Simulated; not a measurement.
# Pr4Cu4S8, PBE: a self-consistent calculation at fixed positions

Program: an electronic-structure code (development build), plane waves with its own PAW datasets. The cell is strained, with displaced atoms. It was generated, and needn't be a real material.

## Input

Lengths are in Å, energies in eV and positions fractional. Keys for the starting density, mixing and convergence are left out.

```yaml
crystal:
  lattice:
    - [6.589468, 0.014447, 0.019623]
    - [0.015918, 7.319948, 0.012987]
    - [-1.022007, 0.009919, 6.882102]
  atoms:
    - { symbol: Pr, position: [0.77499, 0.074285, 0.193495] }
    - { symbol: Pr, position: [0.208184, 0.580388, 0.304926] }
    - { symbol: Pr, position: [0.168867, 0.953042, 0.826468] }
    - { symbol: Pr, position: [0.796698, 0.460784, 0.681192] }
    - { symbol: Cu, position: [0.389626, 0.170243, 0.408054] }
    - { symbol: Cu, position: [0.591485, 0.643826, 0.035357] }
    - { symbol: Cu, position: [0.603529, 0.81521, 0.551193] }
    - { symbol: Cu, position: [0.440932, 0.336705, 0.986708] }
    - { symbol: S, position: [0.44283, 0.591407, 0.722791] }
    - { symbol: S, position: [0.58699, 0.122595, 0.771734] }
    - { symbol: S, position: [0.588133, 0.377237, 0.296507] }
    - { symbol: S, position: [0.409352, 0.866595, 0.219067] }
    - { symbol: S, position: [0.113061, 0.237427, 0.535894] }
    - { symbol: S, position: [0.928659, 0.755104, 0.001806] }
    - { symbol: S, position: [0.94395, 0.751912, 0.496969] }
    - { symbol: S, position: [0.071534, 0.283628, 0.021953] }
kpoints:
  mp_grid: { grid: [3, 3, 3], shift: [0.5, 0.5, 0.5] }
magnetization:
  spin_polarized: false
scf:
  occupations: { method: fermi_dirac, width: 0.0139 }
  lower_state_search: "off"
hamiltonian:
  pseudopotentials: { kind: paw }
  xc: pbe
basis:
  ecutwfc: 420
```

## Result

- Free energy: -61472.1637 eV per cell, -3842.0102 eV per atom (its zero depends on the PAW datasets)
- Energy extrapolated to zero smearing: -61472.1265 eV per cell
- Valence electrons: 176
- k-points at the start of the run: 14
- Spin: not polarised

Electrons near each atom are the smooth valence density's integral over a sphere (radii in Å: Pr 1.40, Cu 1.40, S 1.32). The spheres may overlap, only waves up to 11 Å⁻¹ are summed, and the values aren't ionic charges.

| Atom | Electrons |
|---|---|
| Pr 1 | 10.39 |
| Pr 2 | 10.45 |
| Pr 3 | 10.40 |
| Pr 4 | 10.44 |
| Cu 5 | 18.68 |
| Cu 6 | 18.56 |
| Cu 7 | 18.48 |
| Cu 8 | 18.60 |
| S 9 | 5.46 |
| S 10 | 5.28 |
| S 11 | 5.54 |
| S 12 | 5.45 |
| S 13 | 5.40 |
| S 14 | 5.44 |
| S 15 | 5.45 |
| S 16 | 5.34 |

Long-wave Fourier components of the smooth valence density, as its integral over the cell times exp(-iG·r), in electrons:

| h k l | d, Å | Re | Im |
|---|---|---|---|
| 0 1 0 | 7.320 | -5.98 | -0.14 |
| 0 0 1 | 6.885 | 3.30 | -6.94 |
| 1 0 0 | 6.521 | -46.6 | 2.95 |
| 1 0 -1 | 5.116 | 3.74 | -5.22 |
| 0 1 1 | 5.024 | -25.0 | -5.18 |
| 0 1 -1 | 5.006 | -10.1 | -2.48 |
| 1 1 0 | 4.881 | -14.4 | -0.33 |
| 1 -1 0 | 4.857 | 28.1 | -7.68 |
| 1 0 1 | 4.427 | -11.8 | 8.41 |
| 1 1 -1 | 4.196 | 10.9 | 0.94 |
| 1 -1 -1 | 4.191 | 12.8 | -8.87 |
| 1 1 1 | 3.797 | 50.3 | 4.58 |
| 1 -1 1 | 3.779 | 28.7 | -0.57 |
| 0 2 0 | 3.660 | -22.6 | -6.13 |

This state isn't known to be the ground state.
